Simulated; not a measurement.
# Ba2F2C2, a composed functional: a self-consistent calculation at fixed positions

Program: an electronic-structure code (development build), plane waves with its own PAW datasets. The cell is a known structure type with other elements put in, then strained and with its atoms displaced. It was generated, and needn't be a real material.

## Input

Lengths are in Å, energies in eV and positions fractional. Keys for the starting density, mixing and convergence are left out.

```yaml
crystal:
  lattice:
    - [3.967074, 3.6e-05, 0.005212]
    - [3.6e-05, 3.971569, 0.00396]
    - [0.00857, 0.006511, 6.514791]
  atoms:
    - { symbol: Ba, position: [0.241287, 0.264134, 0.200806] }
    - { symbol: Ba, position: [0.760112, 0.76124, 0.812886] }
    - { symbol: F, position: [0.762791, 0.25286, 0.007071] }
    - { symbol: F, position: [0.253899, 0.756267, 0.005148] }
    - { symbol: C, position: [0.226967, 0.253285, 0.652406] }
    - { symbol: C, position: [0.734898, 0.725623, 0.354404] }
kpoints:
  mp_grid: { grid: [5, 5, 3], shift: [0.5, 0.0, 0.0] }
magnetization:
  spin_polarized: false
scf:
  occupations: { method: fermi_dirac }
  lower_state_search: "off"
hamiltonian:
  pseudopotentials: { kind: paw }
  xc: { exchange: { rpw86: 0.38, pbe: 0.62 }, correlation: lyp }
basis:
  ecutwfc: 420
```

## Result

- Free energy: -14054.7602 eV per cell, -2342.4600 eV per atom (its zero depends on the PAW datasets)
- Energy extrapolated to zero smearing: -14054.6345 eV per cell
- Valence electrons: 42
- k-points at the start of the run: 38
- Spin: not polarised

Electrons near each atom are the smooth valence density's integral over a sphere (radii in Å: Ba 1.40, F 0.96, C 1.06). The spheres may overlap, only waves up to 11 Å⁻¹ are summed, and the values aren't ionic charges.

| Atom | Electrons |
|---|---|
| Ba 1 | 7.59 |
| Ba 2 | 7.58 |
| F 3 | 6.84 |
| F 4 | 6.84 |
| C 5 | 3.17 |
| C 6 | 3.17 |

Long-wave Fourier components of the smooth valence density, as its integral over the cell times exp(-iG·r), in electrons:

| h k l | d, Å | Re | Im |
|---|---|---|---|
| 0 0 1 | 6.515 | 14.3 | -0.65 |
| 0 1 0 | 3.972 | -0.48 | -0.03 |
| 1 0 0 | 3.967 | 1.10 | -0.01 |
| 0 1 1 | 3.394 | -3.54 | 1.18 |
| 1 0 1 | 3.392 | -3.39 | 0.74 |
| 0 1 -1 | 3.388 | 4.33 | -0.63 |
| 1 0 -1 | 3.384 | 4.23 | -0.29 |
| 0 0 2 | 3.257 | 3.92 | -0.29 |
| 1 1 0 | 2.807 | 0.45 | -1.14 |
| 1 -1 0 | 2.807 | -0.43 | 0.92 |
| 1 1 1 | 2.581 | 9.99 | -0.62 |
| 1 -1 1 | 2.578 | -10.5 | 0.61 |
| 1 -1 -1 | 2.577 | -10.4 | -0.12 |
| 1 1 -1 | 2.575 | 10.8 | 0.12 |

This state isn't known to be the ground state.
